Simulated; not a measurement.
# C2O4, HSE06: a self-consistent calculation at fixed positions

Program: an electronic-structure code (development build), plane waves with its own PAW datasets. The cell is strained, with displaced atoms. It was generated, and needn't be a real material.

## Input

Lengths are in Å, energies in eV and positions fractional. Keys for the starting density, mixing and convergence are left out.

```yaml
crystal:
  lattice:
    - [-0.00659, 3.63293, 0.044488]
    - [3.5455, -0.00659, -0.041864]
    - [1.804334, 1.776104, -2.939215]
  atoms:
    - { symbol: C, position: [0.998351, 0.003012, 0.999301] }
    - { symbol: C, position: [0.743395, 0.241832, 0.516831] }
    - { symbol: O, position: [0.375402, 0.332979, 0.756391] }
    - { symbol: O, position: [0.662956, 0.118542, 0.246819] }
    - { symbol: O, position: [0.864359, 0.907707, 0.75694] }
    - { symbol: O, position: [0.10518, 0.626742, 0.240169] }
kpoints:
  mp_grid: { grid: [4, 4, 4], shift: [0, 0, 0] }
magnetization:
  spin_polarized: false
scf:
  occupations: { method: fermi_dirac, width: 0.0787 }
hamiltonian:
  pseudopotentials: { kind: paw }
  xc: hse06
basis:
  ecutwfc: 420
```

## Result

The hybrid ran on the mesh above. Its free energy and density were then corrected to a 6×6×6 mesh, by adding the change that a PBE run showed between the two meshes.

- Free energy: -2764.7391 eV per cell, -460.7898 eV per atom (its zero depends on the PAW datasets)
- Valence electrons: 32
- k-points at the start of the run: 36
- Spin: not polarised

Electrons near each atom are the smooth valence density's integral over a sphere (radii in Å: C 1.06, O 0.95). The spheres may overlap, only waves up to 11 Å⁻¹ are summed, and the values aren't ionic charges.

| Atom | Electrons |
|---|---|
| C 1 | 5.60 |
| C 2 | 5.48 |
| O 3 | 6.12 |
| O 4 | 6.07 |
| O 5 | 6.17 |
| O 6 | 6.05 |

Long-wave Fourier components of the smooth valence density, as its integral over the cell times exp(-iG·r), in electrons:

| h k l | d, Å | Re | Im |
|---|---|---|---|
| 1 0 0 | 3.125 | 2.89 | 3.30 |
| 0 1 1 | 3.068 | 3.58 | 3.32 |
| 1 0 1 | 3.056 | 2.84 | -3.39 |
| 0 1 0 | 3.004 | 3.64 | -3.16 |
| 0 0 1 | 2.939 | 0.73 | 0.20 |
| 1 -1 0 | 2.541 | -0.08 | 0.64 |
| 1 1 1 | 2.533 | 0.02 | -0.13 |
| 1 -1 -1 | 1.956 | 1.70 | -11.4 |
| 1 1 0 | 1.919 | 1.93 | 11.5 |
| 1 1 2 | 1.918 | 2.13 | -11.5 |
| 1 -1 1 | 1.891 | 2.31 | 10.9 |
| 2 0 1 | 1.816 | -8.50 | 0.22 |
| 0 2 1 | 1.772 | -7.99 | -0.45 |
| 1 0 -1 | 1.743 | 0.44 | 0.06 |

This state isn't known to be the ground state.
